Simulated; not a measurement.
# CuS2, PBE: a self-consistent calculation at fixed positions

Program: an electronic-structure code (development build), plane waves with its own PAW datasets. The system is an isolated atom, molecule or cluster in a periodic box.

## Input

Lengths are in Å, energies in eV and positions fractional. Keys for the starting density, mixing and convergence are left out.

```yaml
crystal:
  lattice:
    - [9.835617, 0.0, 0.0]
    - [0.0, 7.958273, 0.0]
    - [0.0, 0.0, 10.296234]
  atoms:
    - { symbol: Cu, position: [0.58826548, 0.488918169, 0.571446663] }
    - { symbol: S, position: [0.604402622, 0.496320606, 0.377899728] }
    - { symbol: S, position: [0.395597378, 0.511081831, 0.622100272] }
kpoints:
  mp_grid: { grid: [1, 1, 1], shift: [0.0, 0.0, 0.0] }
magnetization:
  spin_polarized: false
scf:
  occupations: { method: fermi_dirac }
  lower_state_search: "off"
hamiltonian:
  pseudopotentials: { kind: paw }
  xc: pbe
total_charge: 1
basis:
  ecutwfc: 420
```

## Result

- Free energy: -8418.8191 eV per cell, -2806.2730 eV per atom (its zero depends on the PAW datasets)
- Energy extrapolated to zero smearing: -8418.7275 eV per cell
- Valence electrons: 30
- k-points at the start of the run: 1
- Spin: not polarised

Electrons near each atom are the smooth valence density's integral over a sphere (radii in Å: Cu 1.40, S 1.32). The spheres may overlap, only waves up to 11 Å⁻¹ are summed, and the values aren't ionic charges.

| Atom | Electrons |
|---|---|
| Cu 1 | 18.83 |
| S 2 | 4.99 |
| S 3 | 5.03 |

Long-wave Fourier components of the smooth valence density, as its integral over the cell times exp(-iG·r), in electrons:

| h k l | d, Å | Re | Im |
|---|---|---|---|
| 0 0 1 | 10.296 | -24.1 | 7.80 |
| 1 0 0 | 9.836 | -23.8 | 9.44 |
| 0 1 0 | 7.958 | -27.9 | -0.99 |
| 1 0 1 | 7.112 | 19.3 | -14.9 |
| 1 0 -1 | 7.112 | 19.2 | -1.83 |
| 0 1 1 | 6.297 | 22.8 | -6.56 |
| 0 1 -1 | 6.297 | 22.3 | 8.41 |
| 1 1 0 | 6.187 | 23.2 | -8.22 |
| 1 -1 0 | 6.187 | 21.4 | -9.92 |
| 1 1 1 | 5.303 | -18.8 | 13.8 |
| 1 1 -1 | 5.303 | -18.8 | 0.65 |
| 1 -1 1 | 5.303 | -16.9 | 14.7 |
| 1 -1 -1 | 5.303 | -17.8 | 2.89 |
| 0 0 2 | 5.148 | 11.2 | -13.1 |

This state isn't known to be the ground state.
